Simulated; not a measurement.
# InNSc3, a composed functional: a self-consistent calculation at fixed positions

Program: an electronic-structure code (development build), plane waves with its own PAW datasets. The cell matches entry 1533894 of the Crystallography Open Database, at 0.993 times its volume per atom.

## Input

Lengths are in Å, energies in eV and positions fractional. Keys for the starting density, mixing and convergence are left out.

```yaml
crystal:
  lattice:
    - [4.437516, 0.0, 0.0]
    - [0.0, 4.437516, 0.0]
    - [0.0, 0.0, 4.437516]
  atoms:
    - { symbol: In, position: [0.0, 0.0, 0.0] }
    - { symbol: "N", position: [0.5, 0.5, 0.5] }
    - { symbol: Sc, position: [0.5, 0.5, 0.0] }
    - { symbol: Sc, position: [0.0, 0.5, 0.5] }
    - { symbol: Sc, position: [0.5, 0.0, 0.5] }
kpoints:
  mp_grid: { grid: [3, 3, 3], shift: [0, 0, 0] }
magnetization:
  spin_polarized: false
scf:
  occupations: { method: fermi_dirac }
hamiltonian:
  pseudopotentials: { kind: paw }
  xc: { exchange: pbe, correlation: pbe, exx: { coeff: 0.08 } }
basis:
  ecutwfc: 420
```

## Result

The hybrid ran on the mesh above. Its free energy and density were then corrected to a 4×4×4 mesh, by adding the change that a PBE run showed between the two meshes.

- Free energy: -12396.3068 eV per cell, -2479.2614 eV per atom (its zero depends on the PAW datasets)
- Valence electrons: 51
- k-points at the start of the run: 4
- Spin: not polarised

Electrons near each atom are the smooth valence density's integral over a sphere (radii in Å: In 1.40, N 1.02, Sc 1.40). The spheres may overlap, only waves up to 11 Å⁻¹ are summed, and the values aren't ionic charges.

| Atom | Electrons |
|---|---|
| In 1 | 11.67 |
| N 2 | 4.94 |
| Sc 3 | 9.71 |
| Sc 4 | 9.71 |
| Sc 5 | 9.71 |

Long-wave Fourier components of the smooth valence density, as its integral over the cell times exp(-iG·r), in electrons:

| h k l | d, Å | Re | Im |
|---|---|---|---|
| 0 0 1 | 4.438 | -2.53 | 0.00 |
| 0 1 0 | 4.438 | -2.53 | 0.00 |
| 1 0 0 | 4.438 | -2.53 | 0.00 |
| 0 1 1 | 3.138 | 4.94 | 0.00 |
| 0 1 -1 | 3.138 | 4.94 | 0.00 |
| 1 0 1 | 3.138 | 4.94 | 0.00 |
| 1 0 -1 | 3.138 | 4.94 | 0.00 |
| 1 1 0 | 3.138 | 4.94 | 0.00 |
| 1 -1 0 | 3.138 | 4.94 | 0.00 |
| 1 1 1 | 2.562 | 19.8 | 0.00 |
| 1 1 -1 | 2.562 | 19.8 | 0.00 |
| 1 -1 1 | 2.562 | 19.8 | 0.00 |
| 1 -1 -1 | 2.562 | 19.8 | 0.00 |
| 0 0 2 | 2.219 | 21.9 | 0.00 |

This state isn't known to be the ground state.
